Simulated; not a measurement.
# H2O2ZnC2, PBE: a self-consistent calculation at fixed positions

Program: an electronic-structure code (development build), plane waves with its own PAW datasets. The cell is a known structure type with other elements put in, at an estimated volume. It was generated, and needn't be a real material.

## Input

Lengths are in Å, energies in eV and positions fractional. Keys for the starting density, mixing and convergence are left out.

```yaml
crystal:
  lattice:
    - [2.702022, 0.0, 0.0]
    - [-1.351011, 2.340024, 0.0]
    - [0.0, 0.0, 28.721106]
  atoms:
    - { symbol: H, position: [0.66667, 0.33333, 0.38533] }
    - { symbol: O, position: [0.66667, 0.33333, 0.41826] }
    - { symbol: Zn, position: [0.0, 0.0, 0.45852] }
    - { symbol: O, position: [0.33333, 0.66667, 0.49822] }
    - { symbol: H, position: [0.33333, 0.66667, 0.53125] }
    - { symbol: C, position: [0.33333, 0.66667, 0.61751] }
    - { symbol: C, position: [0.66667, 0.33333, 0.6175] }
kpoints:
  mp_grid: { grid: [8, 8, 1], shift: [0.0, 0.0, 0.5] }
magnetization:
  spin_polarized: false
scf:
  occupations: { method: fermi_dirac }
  lower_state_search: "off"
hamiltonian:
  pseudopotentials: { kind: paw }
  xc: pbe
basis:
  ecutwfc: 420
```

## Result

- Free energy: -4985.1708 eV per cell, -712.1673 eV per atom (its zero depends on the PAW datasets)
- Energy extrapolated to zero smearing: -4985.1547 eV per cell
- Valence electrons: 34
- k-points at the start of the run: 10
- Spin: not polarised

Electrons near each atom are the smooth valence density's integral over a sphere (radii in Å: H 0.66, O 0.95, Zn 1.40, C 1.06). The spheres may overlap, only waves up to 11 Å⁻¹ are summed, and the values aren't ionic charges.

| Atom | Electrons |
|---|---|
| H 1 | 1.11 |
| O 2 | 6.00 |
| Zn 3 | 12.82 |
| O 4 | 6.00 |
| H 5 | 1.09 |
| C 6 | 4.13 |
| C 7 | 4.13 |

Long-wave Fourier components of the smooth valence density, as its integral over the cell times exp(-iG·r), in electrons:

| h k l | d, Å | Re | Im |
|---|---|---|---|
| 0 0 1 | 28.721 | -30.3 | -1.18 |
| 0 0 2 | 14.361 | 21.0 | 3.91 |
| 0 0 3 | 9.574 | -9.95 | -8.42 |
| 0 0 4 | 7.180 | 1.40 | 13.3 |
| 0 0 5 | 5.744 | 2.36 | -16.2 |
| 0 0 6 | 4.787 | -1.72 | 15.5 |
| 0 0 7 | 4.103 | -0.99 | -11.3 |
| 0 0 8 | 3.590 | 3.15 | 5.23 |
| 0 0 9 | 3.191 | -3.24 | 0.23 |
| 0 0 10 | 2.872 | 1.38 | -3.25 |
| 0 0 11 | 2.611 | 1.19 | 3.39 |
| 0 0 12 | 2.393 | -3.08 | -1.60 |
| 0 1 0 | 2.340 | 1.56 | 0.01 |
| 1 0 0 | 2.340 | 1.56 | -0.01 |

This state isn't known to be the ground state.
